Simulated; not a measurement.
# Ir2Li2Sn7Ge, r2SCAN: a self-consistent calculation at fixed positions

Program: an electronic-structure code (development build), plane waves with its own PAW datasets. The cell is a crystal's, with a point defect. It was generated, and needn't be a real material.

## Input

Lengths are in Å, energies in eV and positions fractional. Keys for the starting density, mixing and convergence are left out.

```yaml
crystal:
  lattice:
    - [0.05146, 6.427593, 0.11149]
    - [6.502113, 0.05146, 0.063864]
    - [3.221818, 3.143566, -5.478128]
  atoms:
    - { symbol: Ir, position: [0.208174, 0.29656, 0.531972] }
    - { symbol: Ir, position: [0.781627, 0.713659, 0.511979] }
    - { symbol: Li, position: [0.970274, 0.019825, 0.032407] }
    - { symbol: Li, position: [0.44241, 0.475909, 0.011207] }
    - { symbol: Sn, position: [0.72039, 0.494658, 0.257684] }
    - { symbol: Sn, position: [0.420283, 0.048183, 0.258458] }
    - { symbol: Ge, position: [0.005983, 0.204394, 0.311104] }
    - { symbol: Sn, position: [0.13896, 0.685561, 0.306024] }
    - { symbol: Sn, position: [0.803106, 0.318943, 0.706624] }
    - { symbol: Sn, position: [0.016586, 0.800691, 0.633512] }
    - { symbol: Sn, position: [0.44863, 0.980279, 0.824023] }
    - { symbol: Sn, position: [0.249109, 0.491011, 0.764393] }
kpoints:
  mp_grid: { grid: [3, 3, 3], shift: [0.0, 0.0, 0.0] }
magnetization:
  spin_polarized: false
scf:
  occupations: { method: gaussian, width: 0.1063 }
  lower_state_search: "off"
hamiltonian:
  pseudopotentials: { kind: paw }
  xc: r2scan
basis:
  ecutwfc: 500
```

## Result

- Free energy: -70873.5403 eV per cell, -5906.1284 eV per atom (its zero depends on the PAW datasets)
- Energy extrapolated to zero smearing: -70873.5319 eV per cell
- Valence electrons: 152
- k-points at the start of the run: 14
- Spin: not polarised

Electrons near each atom are the smooth valence density's integral over a sphere (radii in Å: Ir 1.40, Li 1.40, Sn 1.40, Ge 1.40). The spheres may overlap, only waves up to 11 Å⁻¹ are summed, and the values aren't ionic charges.

| Atom | Electrons |
|---|---|
| Ir 1 | 16.33 |
| Ir 2 | 16.82 |
| Li 3 | 2.83 |
| Li 4 | 3.05 |
| Sn 5 | 12.26 |
| Sn 6 | 12.43 |
| Ge 7 | 13.12 |
| Sn 8 | 13.21 |
| Sn 9 | 12.88 |
| Sn 10 | 13.04 |
| Sn 11 | 12.29 |
| Sn 12 | 12.47 |

Long-wave Fourier components of the smooth valence density, as its integral over the cell times exp(-iG·r), in electrons:

| h k l | d, Å | Re | Im |
|---|---|---|---|
| 0 1 0 | 5.660 | -10.5 | -4.11 |
| 1 0 0 | 5.648 | 18.6 | -9.31 |
| 0 1 1 | 5.566 | 8.74 | -7.25 |
| 0 0 1 | 5.562 | -38.1 | -0.40 |
| 1 0 1 | 5.482 | -22.6 | -5.71 |
| 1 1 1 | 4.605 | -1.55 | -4.78 |
| 1 -1 0 | 4.535 | -2.67 | -10.6 |
| 1 1 0 | 3.616 | -18.4 | -4.33 |
| 1 -1 -1 | 3.533 | -7.26 | 6.75 |
| 1 -1 1 | 3.496 | -26.4 | 1.46 |
| 1 1 2 | 3.482 | -7.33 | 5.82 |
| 1 0 -1 | 3.260 | -23.4 | 0.93 |
| 0 2 1 | 3.250 | 8.07 | -0.49 |
| 0 1 -1 | 3.248 | 10.0 | -0.34 |

This state isn't known to be the ground state.
